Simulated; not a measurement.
# Si2HoPt2, PBE: a self-consistent calculation at fixed positions

Program: an electronic-structure code (development build), plane waves with its own PAW datasets. The cell is a known structure type with other elements put in, then strained and with its atoms displaced. It was generated, and needn't be a real material.

## Input

Lengths are in Å, energies in eV and positions fractional. Keys for the starting density, mixing and convergence are left out.

```yaml
crystal:
  lattice:
    - [-0.024936, 3.92966, -0.059239]
    - [3.961781, -0.024936, 0.064512]
    - [1.880552, 2.033051, -5.404487]
  atoms:
    - { symbol: Si, position: [0.366888, 0.377366, 0.201708] }
    - { symbol: Si, position: [0.554417, 0.655359, 0.767719] }
    - { symbol: Ho, position: [0.012141, 0.975695, 0.992242] }
    - { symbol: Pt, position: [0.75061, 0.265068, 0.482622] }
    - { symbol: Pt, position: [0.269075, 0.762756, 0.460882] }
kpoints:
  mp_grid: { grid: [5, 5, 4], shift: [0.5, 0.5, 0.0] }
magnetization:
  spin_polarized: false
scf:
  occupations: { method: fermi_dirac, width: 0.081 }
  lower_state_search: "off"
hamiltonian:
  pseudopotentials: { kind: paw }
  xc: pbe
basis:
  ecutwfc: 420
```

## Result

- Free energy: -37638.7603 eV per cell, -7527.7521 eV per atom (its zero depends on the PAW datasets)
- Energy extrapolated to zero smearing: -37638.5070 eV per cell
- Valence electrons: 65
- k-points at the start of the run: 51
- Spin: not polarised

Electrons near each atom are the smooth valence density's integral over a sphere (radii in Å: Si 1.40, Ho 1.40, Pt 1.40). The spheres may overlap, only waves up to 11 Å⁻¹ are summed, and the values aren't ionic charges.

| Atom | Electrons |
|---|---|
| Si 1 | 3.91 |
| Si 2 | 3.75 |
| Ho 3 | 19.06 |
| Pt 4 | 17.21 |
| Pt 5 | 17.22 |

Long-wave Fourier components of the smooth valence density, as its integral over the cell times exp(-iG·r), in electrons:

| h k l | d, Å | Re | Im |
|---|---|---|---|
| 0 0 1 | 5.403 | -10.9 | -4.39 |
| 0 1 0 | 3.758 | 12.9 | 2.64 |
| 1 0 1 | 3.728 | 12.8 | -1.35 |
| 0 1 1 | 3.680 | 13.9 | 3.30 |
| 1 0 0 | 3.657 | 11.0 | -1.81 |
| 1 -1 0 | 2.806 | -6.17 | -2.83 |
| 1 1 1 | 2.772 | -5.75 | 1.46 |
| 0 1 -1 | 2.708 | 12.3 | 1.46 |
| 0 0 2 | 2.702 | 29.2 | 7.68 |
| 1 0 2 | 2.695 | 14.7 | 1.02 |
| 0 1 2 | 2.623 | 9.57 | 2.36 |
| 1 0 -1 | 2.616 | 14.9 | -2.04 |
| 1 -1 1 | 2.536 | 29.3 | 1.43 |
| 1 1 0 | 2.468 | 29.0 | -1.71 |

This state isn't known to be the ground state.
